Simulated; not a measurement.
# AgBiSe2, LDA: a self-consistent calculation at fixed positions

Program: an electronic-structure code (development build), plane waves with its own PAW datasets. The cell is a known structure type with other elements put in, at an estimated volume, with no exact symmetry. It was generated, and needn't be a real material.

## Input

Lengths are in Å, energies in eV and positions fractional. Keys for the starting density, mixing and convergence are left out.

```yaml
crystal:
  lattice:
    - [1.22501365, -3.94533321, 5.627e-05]
    - [6.319e-05, 2.16292561, -3.51968965]
    - [5.7402911, 3.9453421, -0.00017672]
  atoms:
    - { symbol: Ag, position: [0.986972, 0.984472, 0.980348] }
    - { symbol: Bi, position: [0.522927, 0.465241, 0.485342] }
    - { symbol: Se, position: [0.186208, 0.678209, 0.781362] }
    - { symbol: Se, position: [0.737366, 0.190297, 0.231692] }
kpoints:
  mp_grid: { grid: [5, 5, 3], shift: [0.5, 0.5, 0.0] }
magnetization:
  spin_polarized: false
scf:
  occupations: { method: cold, width: 0.0103 }
  lower_state_search: "off"
hamiltonian:
  pseudopotentials: { kind: paw }
  xc: lda
basis:
  ecutwfc: 420
```

## Result

- Free energy: -30311.3291 eV per cell, -7577.8323 eV per atom (its zero depends on the PAW datasets)
- Energy extrapolated to zero smearing: -30311.3291 eV per cell
- Valence electrons: 66
- k-points at the start of the run: 38
- Spin: not polarised

Electrons near each atom are the smooth valence density's integral over a sphere (radii in Å: Ag 1.40, Bi 1.40, Se 1.40). The spheres may overlap, only waves up to 11 Å⁻¹ are summed, and the values aren't ionic charges.

| Atom | Electrons |
|---|---|
| Ag 1 | 18.02 |
| Bi 2 | 12.69 |
| Se 3 | 15.00 |
| Se 4 | 14.96 |

Long-wave Fourier components of the smooth valence density, as the integral over the cell of the density times exp(-iG·r), in electrons:

| h k l | d, Å | Re | Im |
|---|---|---|---|
| 0 0 1 | 6.544 | 9.00 | 0.80 |
| 1 -1 -1 | 3.520 | -0.87 | 2.90 |
| 1 0 0 | 3.520 | 8.62 | 3.32 |
| 0 1 0 | 3.520 | 4.19 | -1.00 |
| 0 1 1 | 3.361 | 0.05 | -2.76 |
| 1 -1 0 | 3.361 | -0.98 | 0.66 |
| 1 0 -1 | 3.361 | 0.84 | -8.77 |
| 0 0 2 | 3.272 | -0.42 | 6.65 |
| 1 -1 -2 | 2.891 | 37.5 | -8.86 |
| 1 0 1 | 2.891 | 40.3 | 6.32 |
| 0 1 -1 | 2.891 | 38.5 | 9.76 |
| 0 1 2 | 2.645 | -0.54 | -0.56 |
| 1 0 -2 | 2.644 | -3.71 | -2.57 |
| 1 -1 1 | 2.644 | 4.21 | 3.17 |

This state isn't known to be the ground state.
